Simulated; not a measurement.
# YBr6LiCs2, PBE: a self-consistent calculation at fixed positions

Program: an electronic-structure code (development build), plane waves with its own PAW datasets. The cell is a known structure type with other elements put in, at an estimated volume. It was generated, and needn't be a real material. It carries a charge of -1 e.

## Input

Lengths are in Å, energies in eV and positions fractional. Keys for the starting density, mixing and convergence are left out.

```yaml
crystal:
  lattice:
    - [0.0, 5.389305, 5.389305]
    - [5.389305, 0.0, 5.389305]
    - [5.389305, 5.389305, 0.0]
  atoms:
    - { symbol: "Y", position: [0.0, 0.0, 0.0] }
    - { symbol: Br, position: [0.74954, 0.25046, 0.25046] }
    - { symbol: Br, position: [0.25046, 0.74954, 0.25046] }
    - { symbol: Br, position: [0.25046, 0.74954, 0.74954] }
    - { symbol: Br, position: [0.74954, 0.25046, 0.74954] }
    - { symbol: Br, position: [0.25046, 0.25046, 0.74954] }
    - { symbol: Br, position: [0.74954, 0.74954, 0.25046] }
    - { symbol: Li, position: [0.5, 0.5, 0.5] }
    - { symbol: Cs, position: [0.25, 0.25, 0.25] }
    - { symbol: Cs, position: [0.75, 0.75, 0.75] }
kpoints:
  mp_grid: { grid: [3, 3, 3], shift: [0.0, 0.0, 0.0] }
magnetization:
  spin_polarized: false
scf:
  occupations: { method: fermi_dirac }
  lower_state_search: "off"
hamiltonian:
  pseudopotentials: { kind: paw }
  xc: pbe
total_charge: -1
basis:
  ecutwfc: 420
```

## Result

- Free energy: -32104.2248 eV per cell, -3210.4225 eV per atom (its zero depends on the PAW datasets)
- Energy extrapolated to zero smearing: -32104.1352 eV per cell
- Valence electrons: 75
- k-points at the start of the run: 4
- Spin: not polarised

Electrons near each atom are the smooth valence density's integral over a sphere (radii in Å: Y 1.40, Br 1.40, Li 1.40, Cs 1.40). The spheres may overlap, only waves up to 11 Å⁻¹ are summed, and the values aren't ionic charges.

| Atom | Electrons |
|---|---|
| Y 1 | 9.15 |
| Br 2 | 6.19 |
| Br 3 | 6.19 |
| Br 4 | 6.19 |
| Br 5 | 6.19 |
| Br 6 | 6.19 |
| Br 7 | 6.19 |
| Li 8 | 2.62 |
| Cs 9 | 6.70 |
| Cs 10 | 6.70 |

Long-wave Fourier components of the smooth valence density, as the integral over the cell of the density times exp(-iG·r), in electrons:

| h k l | d, Å | Re | Im |
|---|---|---|---|
| 0 0 1 | 6.223 | 6.32 | 0.00 |
| 0 1 0 | 6.223 | 6.32 | 0.00 |
| 1 0 0 | 6.223 | 6.32 | 0.00 |
| 1 1 1 | 6.223 | 6.32 | 0.00 |
| 0 1 1 | 5.389 | 9.34 | 0.00 |
| 1 0 1 | 5.389 | 9.34 | 0.00 |
| 1 1 0 | 5.389 | 9.34 | 0.00 |
| 0 1 -1 | 3.811 | 9.21 | 0.00 |
| 1 0 -1 | 3.811 | 9.21 | 0.00 |
| 1 1 2 | 3.811 | 9.21 | 0.00 |
| 1 2 1 | 3.811 | 9.21 | 0.00 |
| 1 -1 0 | 3.811 | 9.21 | 0.00 |
| 2 1 1 | 3.811 | 9.21 | 0.00 |
| 0 1 2 | 3.250 | 3.92 | 0.00 |

This state isn't known to be the ground state.
